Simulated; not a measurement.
# Mo2O6Bi2, r2SCAN +U: a self-consistent calculation at fixed positions

Program: an electronic-structure code (development build), plane waves with its own PAW datasets. The cell is a known structure type with other elements put in, at an estimated volume. It was generated, and needn't be a real material.

## Input

Lengths are in Å, energies in eV and positions fractional. Keys for the starting density, mixing and convergence are left out.

```yaml
crystal:
  lattice:
    - [0.0, 4.15750906, 4.15750906]
    - [4.15750906, 0.0, 4.15750906]
    - [4.15750906, 4.15750906, 0.0]
  symmetry: { detect: false, time_reversal: true }
  atoms:
    - { symbol: Mo, position: [0.0, 0.0, 0.0], spin: 3.0 }
    - { symbol: Mo, position: [0.5, 0.5, 0.5], spin: -3.0 }
    - { symbol: O, position: [0.75, 0.25, 0.25] }
    - { symbol: O, position: [0.25, 0.75, 0.75] }
    - { symbol: O, position: [0.25, 0.75, 0.25] }
    - { symbol: O, position: [0.75, 0.25, 0.75] }
    - { symbol: O, position: [0.25, 0.25, 0.75] }
    - { symbol: O, position: [0.75, 0.75, 0.25] }
    - { symbol: Bi, position: [0.25, 0.25, 0.25] }
    - { symbol: Bi, position: [0.75, 0.75, 0.75] }
kpoints:
  mp_grid: { grid: [4, 4, 4], shift: [0.0, 0.0, 0.0] }
magnetization:
  spin_polarized: true
scf:
  occupations: { method: fermi_dirac, width: 0.0346 }
  lower_state_search: "off"
hamiltonian:
  pseudopotentials: { kind: paw }
  xc: r2scan
  hubbard:
    projectors: all-electron-ortho-atomic
    sites: [{ l: d, u_eff: 1.76, site: 0 }, { l: d, u_eff: 1.76, site: 1 }]
basis:
  ecutwfc: 500
```

## Result

- Free energy: -38162.3874 eV per cell, -3816.2387 eV per atom (its zero depends on the PAW datasets)
- Energy extrapolated to zero smearing: -38162.3736 eV per cell
- Valence electrons: 94
- k-points at the start of the run: 36
- Spin: collinear
- Total spin moment of the cell: about 0.0 μB

Electrons near each atom are the smooth valence density's integral over a sphere (radii in Å: Mo 1.40, O 0.95, Bi 1.40). The spheres may overlap, only waves up to 11 Å⁻¹ are summed, and the values aren't ionic charges. The spin moments are the program's own, from other spheres that don't overlap.

| Atom | Electrons | Spin moment, μB |
|---|---|---|
| Mo 1 | 12.81 | 1.44 |
| Mo 2 | 12.81 | -1.44 |
| O 3 | 5.66 | 0.00 |
| O 4 | 5.66 | 0.00 |
| O 5 | 5.66 | 0.00 |
| O 6 | 5.66 | 0.00 |
| O 7 | 5.66 | 0.00 |
| O 8 | 5.66 | 0.00 |
| Bi 9 | 12.33 | 0.00 |
| Bi 10 | 12.33 | 0.00 |

Long-wave Fourier components of the smooth valence density, as its integral over the cell times exp(-iG·r), in electrons:

| h k l | d, Å | Re | Im |
|---|---|---|---|
| 0 1 1 | 4.157 | 9.83 | 0.00 |
| 1 0 1 | 4.157 | 9.83 | 0.00 |
| 1 1 0 | 4.157 | 9.83 | 0.00 |
| 0 1 -1 | 2.940 | 21.2 | 0.00 |
| 1 0 -1 | 2.940 | 21.2 | 0.00 |
| 1 1 2 | 2.940 | 21.2 | 0.00 |
| 1 -1 0 | 2.940 | 21.2 | 0.00 |
| 1 2 1 | 2.940 | 21.2 | 0.00 |
| 2 1 1 | 2.940 | 21.2 | 0.00 |
| 0 0 2 | 2.400 | -22.6 | 0.00 |
| 0 2 0 | 2.400 | -22.6 | 0.00 |
| 2 0 0 | 2.400 | -22.6 | 0.00 |
| 2 2 2 | 2.400 | -22.6 | 0.00 |
| 0 2 2 | 2.079 | 38.0 | 0.00 |

This state isn't known to be the ground state.
